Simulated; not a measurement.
# Nb3Ge6, LDA with spin-orbit coupling: a self-consistent calculation at fixed positions

Program: an electronic-structure code (development build), plane waves with its own PAW datasets. The cell is strained, with displaced atoms. It was generated, and needn't be a real material.

## Input

Lengths are in Å, energies in eV and positions fractional. Keys for the starting density, mixing and convergence are left out.

```yaml
crystal:
  lattice:
    - [2.486946, 4.31611, -0.099695]
    - [-2.489488, 4.317578, -0.050954]
    - [-0.066556, -0.118766, 6.613575]
  atoms:
    - { symbol: Nb, position: [0.50433, 0.509355, 0.491001] }
    - { symbol: Nb, position: [0.488196, 0.999296, 0.84324] }
    - { symbol: Nb, position: [0.009903, 0.493025, 0.153338] }
    - { symbol: Ge, position: [0.171248, 0.182528, 0.515045] }
    - { symbol: Ge, position: [0.82212, 0.350798, 0.841254] }
    - { symbol: Ge, position: [0.675516, 0.158378, 0.145054] }
    - { symbol: Ge, position: [0.835012, 0.834719, 0.493895] }
    - { symbol: Ge, position: [0.179108, 0.639531, 0.825909] }
    - { symbol: Ge, position: [0.337425, 0.811162, 0.164728] }
kpoints:
  mp_grid: { grid: [4, 4, 3], shift: [0.5, 0.5, 0.5] }
magnetization:
  noncollinear: true
  spin_orbit: true
scf:
  occupations: { method: fermi_dirac }
hamiltonian:
  pseudopotentials: { kind: paw_fr }
  xc: lda
basis:
  ecutwfc: 420
```

## Result

- Free energy: -38628.7782 eV per cell, -4292.0865 eV per atom (its zero depends on the PAW datasets)
- Energy extrapolated to zero smearing: -38628.7283 eV per cell
- Valence electrons: 123
- k-points at the start of the run: 24
- Spin: spinor wavefunctions, with every site's spin moment under 0.01 μB

Electrons near each atom are the smooth valence density's integral over a sphere (radii in Å: Nb 1.40, Ge 1.40). The spheres may overlap, only waves up to 11 Å⁻¹ are summed, and the values aren't ionic charges.

| Atom | Electrons |
|---|---|
| Nb 1 | 11.42 |
| Nb 2 | 11.57 |
| Nb 3 | 11.48 |
| Ge 4 | 13.19 |
| Ge 5 | 13.37 |
| Ge 6 | 13.31 |
| Ge 7 | 13.12 |
| Ge 8 | 13.29 |
| Ge 9 | 13.24 |

Long-wave Fourier components of the smooth valence density, as the integral over the cell of the density times exp(-iG·r), in electrons:

| h k l | d, Å | Re | Im |
|---|---|---|---|
| 0 0 1 | 6.609 | 3.08 | 1.21 |
| 1 1 0 | 4.315 | 0.93 | 0.50 |
| 0 1 0 | 4.313 | -2.28 | 0.19 |
| 1 0 0 | 4.308 | 0.78 | -0.83 |
| 1 1 -1 | 3.673 | 4.37 | 2.70 |
| 1 0 -1 | 3.668 | -4.81 | -2.46 |
| 0 1 -1 | 3.612 | -5.07 | 3.67 |
| 0 1 1 | 3.611 | -0.36 | -6.70 |
| 1 1 1 | 3.556 | 6.58 | -2.36 |
| 1 0 1 | 3.553 | -1.81 | 5.18 |
| 0 0 2 | 3.305 | 4.61 | -1.60 |
| 1 1 -2 | 2.670 | -7.68 | 1.30 |
| 1 0 -2 | 2.667 | 4.35 | 0.65 |
| 0 1 -2 | 2.624 | 6.32 | 4.42 |

This state isn't known to be the ground state.
